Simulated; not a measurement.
# Ca, a composed functional: a self-consistent calculation at fixed positions

Program: an electronic-structure code (development build), plane waves with its own PAW datasets. The system is an isolated atom, molecule or cluster in a periodic box.

## Input

Lengths are in Å, energies in eV and positions fractional. Keys for the starting density, mixing and convergence are left out.

```yaml
crystal:
  lattice:
    - [11.271876, 0.0, 0.0]
    - [0.0, 8.61506, 0.0]
    - [0.0, 0.0, 11.320413]
  atoms:
    - { symbol: Ca, position: [0.145479, 0.816902, 0.406054] }
kpoints:
  mp_grid: { grid: [1, 1, 1], shift: [0.0, 0.0, 0.0] }
magnetization:
  spin_polarized: false
scf:
  occupations: { method: methfessel_paxton, width: 0.2526 }
  lower_state_search: "off"
hamiltonian:
  pseudopotentials: { kind: paw }
  xc: { exchange: { b88: 0.16, slater: 0.84 }, correlation: lda }
basis:
  ecutwfc: 420
```

## Result

- Free energy: -1781.8649 eV per cell, -1781.8649 eV per atom (its zero depends on the PAW datasets)
- Energy extrapolated to zero smearing: -1781.8649 eV per cell
- Valence electrons: 10
- k-points at the start of the run: 1
- Spin: not polarised

Electrons near each atom are the smooth valence density's integral over a sphere (radii in Å: Ca 1.40). The spheres may overlap, only waves up to 11 Å⁻¹ are summed, and the values aren't ionic charges.

| Atom | Electrons |
|---|---|
| Ca 1 | 8.21 |

Long-wave Fourier components of the smooth valence density, as its integral over the cell times exp(-iG·r), in electrons:

| h k l | d, Å | Re | Im |
|---|---|---|---|
| 0 0 1 | 11.320 | -7.76 | -5.20 |
| 1 0 0 | 11.272 | 5.70 | -7.39 |
| 0 1 0 | 8.615 | 3.62 | 8.11 |
| 1 0 1 | 7.987 | -8.31 | 2.79 |
| 1 0 -1 | 7.987 | -0.58 | 8.75 |
| 0 1 1 | 6.856 | 1.42 | -8.28 |
| 0 1 -1 | 6.856 | -7.12 | -4.46 |
| 1 1 0 | 6.845 | 8.16 | 1.97 |
| 1 -1 0 | 6.845 | -3.98 | -7.39 |
| 1 1 1 | 5.857 | -5.41 | -5.87 |
| 1 1 -1 | 5.857 | -7.49 | 2.77 |
| 1 -1 1 | 5.857 | -0.77 | 7.94 |
| 1 -1 -1 | 5.857 | 7.05 | 3.73 |
| 0 0 2 | 5.660 | 3.01 | 7.31 |

This state isn't known to be the ground state.
